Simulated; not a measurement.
# HNa3F8, PBE: a self-consistent calculation at fixed positions

Program: an electronic-structure code (development build), plane waves with its own PAW datasets. The cell is a known structure type with other elements put in, then strained and with its atoms displaced. It was generated, and needn't be a real material.

## Input

Lengths are in Å, energies in eV and positions fractional. Keys for the starting density, mixing and convergence are left out.

```yaml
crystal:
  lattice:
    - [-0.015089, 5.233634, -0.046824]
    - [5.124597, -0.015089, 0.017498]
    - [2.537313, 2.655947, -5.072856]
  atoms:
    - { symbol: H, position: [0.994353, 0.005628, 0.994934] }
    - { symbol: Na, position: [0.252084, 0.748481, 0.500289] }
    - { symbol: Na, position: [0.74791, 0.247509, 0.493904] }
    - { symbol: Na, position: [0.497257, 0.500953, 0.994573] }
    - { symbol: F, position: [0.351785, 0.352593, 0.760087] }
    - { symbol: F, position: [0.354706, 0.890251, 0.758956] }
    - { symbol: F, position: [0.878908, 0.879846, 0.773031] }
    - { symbol: F, position: [0.885125, 0.350233, 0.769989] }
    - { symbol: F, position: [0.638938, 0.126728, 0.235424] }
    - { symbol: F, position: [0.641797, 0.649542, 0.231786] }
    - { symbol: F, position: [0.126676, 0.646603, 0.22814] }
    - { symbol: F, position: [0.111071, 0.109415, 0.242743] }
kpoints:
  mp_grid: { grid: [4, 4, 4], shift: [0.5, 0.5, 0.5] }
magnetization:
  spin_polarized: false
scf:
  occupations: { method: fermi_dirac }
  lower_state_search: "off"
hamiltonian:
  pseudopotentials: { kind: paw }
  xc: pbe
basis:
  ecutwfc: 420
```

## Result

- Free energy: -10933.0082 eV per cell, -911.0840 eV per atom (its zero depends on the PAW datasets)
- Energy extrapolated to zero smearing: -10932.7031 eV per cell
- Valence electrons: 84
- k-points at the start of the run: 32
- Spin: not polarised

Electrons near each atom are the smooth valence density's integral over a sphere (radii in Å: H 0.66, Na 1.40, F 0.96). The spheres may overlap, only waves up to 11 Å⁻¹ are summed, and the values aren't ionic charges.

| Atom | Electrons |
|---|---|
| H 1 | 0.21 |
| Na 2 | 8.58 |
| Na 3 | 8.57 |
| Na 4 | 8.57 |
| F 5 | 6.50 |
| F 6 | 6.50 |
| F 7 | 6.49 |
| F 8 | 6.50 |
| F 9 | 6.50 |
| F 10 | 6.49 |
| F 11 | 6.50 |
| F 12 | 6.50 |

Long-wave Fourier components of the smooth valence density, as its integral over the cell times exp(-iG·r), in electrons:

| h k l | d, Å | Re | Im |
|---|---|---|---|
| 0 0 1 | 5.058 | -2.18 | -0.02 |
| 1 0 1 | 4.683 | -3.00 | 0.79 |
| 1 0 0 | 4.614 | -4.38 | -0.48 |
| 0 1 0 | 4.584 | -3.33 | -0.18 |
| 0 1 1 | 4.559 | -4.17 | 0.48 |
| 1 -1 0 | 3.672 | -6.44 | 0.36 |
| 1 1 1 | 3.651 | -6.29 | -1.18 |
| 1 -1 1 | 2.997 | 20.1 | 0.72 |
| 1 1 2 | 2.971 | 20.4 | 1.36 |
| 1 1 0 | 2.949 | 20.6 | 0.23 |
| 1 -1 -1 | 2.947 | 20.1 | -0.57 |
| 1 0 2 | 2.858 | -9.70 | 1.28 |
| 0 1 -1 | 2.825 | -8.88 | 0.58 |
| 1 0 -1 | 2.811 | -7.96 | 0.41 |

This state isn't known to be the ground state.
